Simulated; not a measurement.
# Rh4Ti4Tl4, a composed functional: a self-consistent calculation at fixed positions

Program: an electronic-structure code (development build), plane waves with its own PAW datasets. The cell is a known structure type with other elements put in, then strained and with its atoms displaced. It was generated, and needn't be a real material.

## Input

Lengths are in Å, energies in eV and positions fractional. Keys for the starting density, mixing and convergence are left out.

```yaml
crystal:
  lattice:
    - [6.659336, 0.115715, -0.001268]
    - [0.069714, 4.034881, -0.036736]
    - [-0.001479, -0.071124, 7.780634]
  atoms:
    - { symbol: Rh, position: [0.844543, 0.23961, 0.053047] }
    - { symbol: Rh, position: [0.661875, 0.777809, 0.532018] }
    - { symbol: Rh, position: [0.371201, 0.294119, 0.429741] }
    - { symbol: Rh, position: [0.150818, 0.743737, 0.94304] }
    - { symbol: Ti, position: [0.997726, 0.286572, 0.693655] }
    - { symbol: Ti, position: [0.525039, 0.794091, 0.177425] }
    - { symbol: Ti, position: [0.492512, 0.183767, 0.823194] }
    - { symbol: Ti, position: [0.989614, 0.720178, 0.278123] }
    - { symbol: Tl, position: [0.2263, 0.27799, 0.146371] }
    - { symbol: Tl, position: [0.241975, 0.815087, 0.617684] }
    - { symbol: Tl, position: [0.74294, 0.243591, 0.38563] }
    - { symbol: Tl, position: [0.798045, 0.748677, 0.898607] }
kpoints:
  mp_grid: { grid: [3, 5, 3], shift: [0.5, 0.0, 0.0] }
magnetization:
  spin_polarized: false
scf:
  occupations: { method: fermi_dirac }
  lower_state_search: "off"
hamiltonian:
  pseudopotentials: { kind: paw }
  xc: { exchange: b88, correlation: pbe }
basis:
  ecutwfc: 420
```

## Result

- Free energy: -81643.0775 eV per cell, -6803.5898 eV per atom (its zero depends on the PAW datasets)
- Energy extrapolated to zero smearing: -81642.8807 eV per cell
- Valence electrons: 168
- k-points at the start of the run: 23
- Spin: not polarised

Electrons near each atom are the smooth valence density's integral over a sphere (radii in Å: Rh 1.40, Ti 1.40, Tl 1.40). The spheres may overlap, only waves up to 11 Å⁻¹ are summed, and the values aren't ionic charges.

| Atom | Electrons |
|---|---|
| Rh 1 | 16.73 |
| Rh 2 | 16.53 |
| Rh 3 | 16.52 |
| Rh 4 | 16.57 |
| Ti 5 | 10.81 |
| Ti 6 | 10.74 |
| Ti 7 | 10.63 |
| Ti 8 | 10.91 |
| Tl 9 | 11.90 |
| Tl 10 | 11.73 |
| Tl 11 | 12.06 |
| Tl 12 | 12.08 |

Long-wave Fourier components of the smooth valence density, as its integral over the cell times exp(-iG·r), in electrons:

| h k l | d, Å | Re | Im |
|---|---|---|---|
| 0 0 1 | 7.780 | 2.97 | -5.93 |
| 1 0 0 | 6.656 | 4.08 | 3.83 |
| 1 0 1 | 5.058 | 24.5 | 3.40 |
| 1 0 -1 | 5.058 | 18.2 | -4.14 |
| 0 1 0 | 4.033 | 3.66 | 0.25 |
| 0 0 2 | 3.890 | 16.7 | 2.69 |
| 0 1 -1 | 3.607 | 9.23 | -2.72 |
| 0 1 1 | 3.554 | -6.94 | 7.73 |
| 1 1 0 | 3.503 | -8.54 | 7.50 |
| 1 -1 0 | 3.397 | -6.68 | 0.04 |
| 1 0 2 | 3.359 | -9.97 | 2.06 |
| 1 0 -2 | 3.358 | 1.90 | 13.2 |
| 2 0 0 | 3.328 | -11.9 | 1.18 |
| 1 1 -1 | 3.213 | 6.58 | -1.01 |

This state isn't known to be the ground state.
